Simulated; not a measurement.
# S4Tl2Pt2, r2SCAN: a self-consistent calculation at fixed positions

Program: an electronic-structure code (development build), plane waves with its own PAW datasets. The cell is a known structure type with other elements put in, at an estimated volume. It was generated, and needn't be a real material.

## Input

Lengths are in Å, energies in eV and positions fractional. Keys for the starting density, mixing and convergence are left out.

```yaml
crystal:
  lattice:
    - [0.0, 5.383821, 0.0]
    - [5.870718, -2.691911, 0.0]
    - [3.291329, 0.0, -6.147323]
  atoms:
    - { symbol: S, position: [0.5357, 0.0714, 0.7101] }
    - { symbol: S, position: [0.4643, 0.9286, 0.2899] }
    - { symbol: Tl, position: [0.1752, 0.3504, 0.3686] }
    - { symbol: Tl, position: [0.8248, 0.6496, 0.6314] }
    - { symbol: Pt, position: [0.2493, 0.0, 0.0] }
    - { symbol: Pt, position: [0.7507, 0.0, 0.0] }
    - { symbol: S, position: [0.1783, 0.3566, 0.9093] }
    - { symbol: S, position: [0.8217, 0.6434, 0.0907] }
kpoints:
  mp_grid: { grid: [4, 4, 3], shift: [0.0, 0.0, 0.0] }
magnetization:
  spin_polarized: false
scf:
  occupations: { method: tetrahedron }
  lower_state_search: "off"
hamiltonian:
  pseudopotentials: { kind: paw }
  xc: r2scan
basis:
  ecutwfc: 500
```

## Result

- Free energy: -51614.4572 eV per cell, -6451.8072 eV per atom (its zero depends on the PAW datasets)
- Valence electrons: 86
- k-points at the start of the run: 17
- Spin: not polarised

Electrons near each atom are the smooth valence density's integral over a sphere (radii in Å: S 1.32, Tl 1.40, Pt 1.40). The spheres may overlap, only waves up to 11 Å⁻¹ are summed, and the values aren't ionic charges.

| Atom | Electrons |
|---|---|
| S 1 | 5.40 |
| S 2 | 5.40 |
| Tl 3 | 11.13 |
| Tl 4 | 11.13 |
| Pt 5 | 17.33 |
| Pt 6 | 17.33 |
| S 7 | 5.39 |
| S 8 | 5.39 |

Long-wave Fourier components of the smooth valence density, as its integral over the cell times exp(-iG·r), in electrons:

| h k l | d, Å | Re | Im |
|---|---|---|---|
| 0 0 1 | 6.147 | 22.5 | 0.00 |
| 0 1 1 | 5.413 | 27.2 | 0.00 |
| 0 1 0 | 5.176 | 20.3 | 0.00 |
| 1 0 0 | 4.776 | 4.31 | 0.00 |
| 1 -1 0 | 4.776 | 4.31 | 0.00 |
| 1 0 1 | 4.246 | -10.5 | 0.00 |
| 1 -1 -1 | 4.246 | -10.5 | 0.00 |
| 0 1 2 | 3.454 | 34.0 | 0.00 |
| 1 0 -1 | 3.427 | 7.68 | 0.00 |
| 1 -1 1 | 3.427 | 7.68 | 0.00 |
| 0 1 -1 | 3.271 | 28.9 | 0.00 |
| 1 1 1 | 3.155 | 3.92 | 0.00 |
| 1 -2 -1 | 3.155 | 3.92 | 0.00 |
| 0 0 2 | 3.074 | 18.4 | 0.00 |

This state isn't known to be the ground state.
